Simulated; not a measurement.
# Ni4V2Ga2Pd2Cu6, PBE: a self-consistent calculation at fixed positions

Program: an electronic-structure code (development build), plane waves with its own PAW datasets. The cell is a stack of two films. It was generated, and needn't be a real material.

## Input

Lengths are in Å, energies in eV and positions fractional. Keys for the starting density, mixing and convergence are left out.

```yaml
crystal:
  lattice:
    - [4.136164, -0.119336, -0.107693]
    - [-1.200066, 3.709397, -0.085927]
    - [-0.416548, -0.475603, 15.206942]
  atoms:
    - { symbol: Ni, position: [0.854931, 0.25322, 0.147744] }
    - { symbol: Ni, position: [0.236859, 0.908161, 0.370414] }
    - { symbol: Ni, position: [0.192992, 0.9081, 0.032137] }
    - { symbol: Ni, position: [0.547647, 0.598617, 0.256472] }
    - { symbol: V, position: [0.189109, 0.932443, 0.194919] }
    - { symbol: V, position: [0.552392, 0.528955, 0.426987] }
    - { symbol: Ga, position: [0.513262, 0.555887, 0.087699] }
    - { symbol: Ga, position: [0.835187, 0.236118, 0.300455] }
    - { symbol: Pd, position: [0.237101, 0.076213, 0.667939] }
    - { symbol: Pd, position: [0.191149, 0.041436, 0.898232] }
    - { symbol: Cu, position: [0.704554, 0.626901, 0.664305] }
    - { symbol: Cu, position: [0.715012, 0.569104, 0.902092] }
    - { symbol: Cu, position: [0.218526, 0.606228, 0.547045] }
    - { symbol: Cu, position: [0.223238, 0.588492, 0.784552] }
    - { symbol: Cu, position: [0.75168, 0.090425, 0.550652] }
    - { symbol: Cu, position: [0.680923, 0.065334, 0.77508] }
kpoints:
  mp_grid: { grid: [5, 5, 2], shift: [0.0, 0.0, 0.0] }
magnetization:
  spin_polarized: false
scf:
  occupations: { method: fermi_dirac }
  lower_state_search: "off"
hamiltonian:
  pseudopotentials: { kind: paw }
  xc: pbe
basis:
  ecutwfc: 420
```

## Result

- Free energy: -90441.7121 eV per cell, -5652.6070 eV per atom (its zero depends on the PAW datasets)
- Energy extrapolated to zero smearing: -90441.5029 eV per cell
- Valence electrons: 274
- k-points at the start of the run: 26
- Spin: not polarised

Electrons near each atom are the smooth valence density's integral over a sphere (radii in Å: Ni 1.38, V 1.40, Ga 1.40, Pd 1.40, Cu 1.40). The spheres may overlap, only waves up to 11 Å⁻¹ are summed, and the values aren't ionic charges.

| Atom | Electrons |
|---|---|
| Ni 1 | 17.86 |
| Ni 2 | 17.63 |
| Ni 3 | 17.88 |
| Ni 4 | 17.91 |
| V 5 | 12.28 |
| V 6 | 11.99 |
| Ga 7 | 12.21 |
| Ga 8 | 12.40 |
| Pd 9 | 17.51 |
| Pd 10 | 17.60 |
| Cu 11 | 18.79 |
| Cu 12 | 18.66 |
| Cu 13 | 18.64 |
| Cu 14 | 18.72 |
| Cu 15 | 18.57 |
| Cu 16 | 18.76 |

Long-wave Fourier components of the smooth valence density, as its integral over the cell times exp(-iG·r), in electrons:

| h k l | d, Å | Re | Im |
|---|---|---|---|
| 0 0 1 | 15.167 | -2.68 | 16.2 |
| 0 0 2 | 7.584 | -23.7 | -11.3 |
| 0 0 3 | 5.056 | -7.13 | 10.7 |
| 1 0 0 | 3.891 | -11.9 | -5.45 |
| 1 0 -1 | 3.835 | 8.91 | -5.34 |
| 0 0 4 | 3.792 | -11.1 | -14.7 |
| 1 0 1 | 3.706 | 8.39 | -3.23 |
| 0 1 0 | 3.667 | 4.71 | 20.6 |
| 0 1 -1 | 3.619 | 11.2 | -4.43 |
| 1 0 -2 | 3.567 | -1.99 | -9.45 |
| 0 1 1 | 3.513 | -3.51 | 1.20 |
| 0 1 -2 | 3.389 | 11.6 | 9.36 |
| 1 0 2 | 3.366 | 17.6 | -21.9 |
| 1 -1 0 | 3.277 | -2.38 | -11.0 |

This state isn't known to be the ground state.
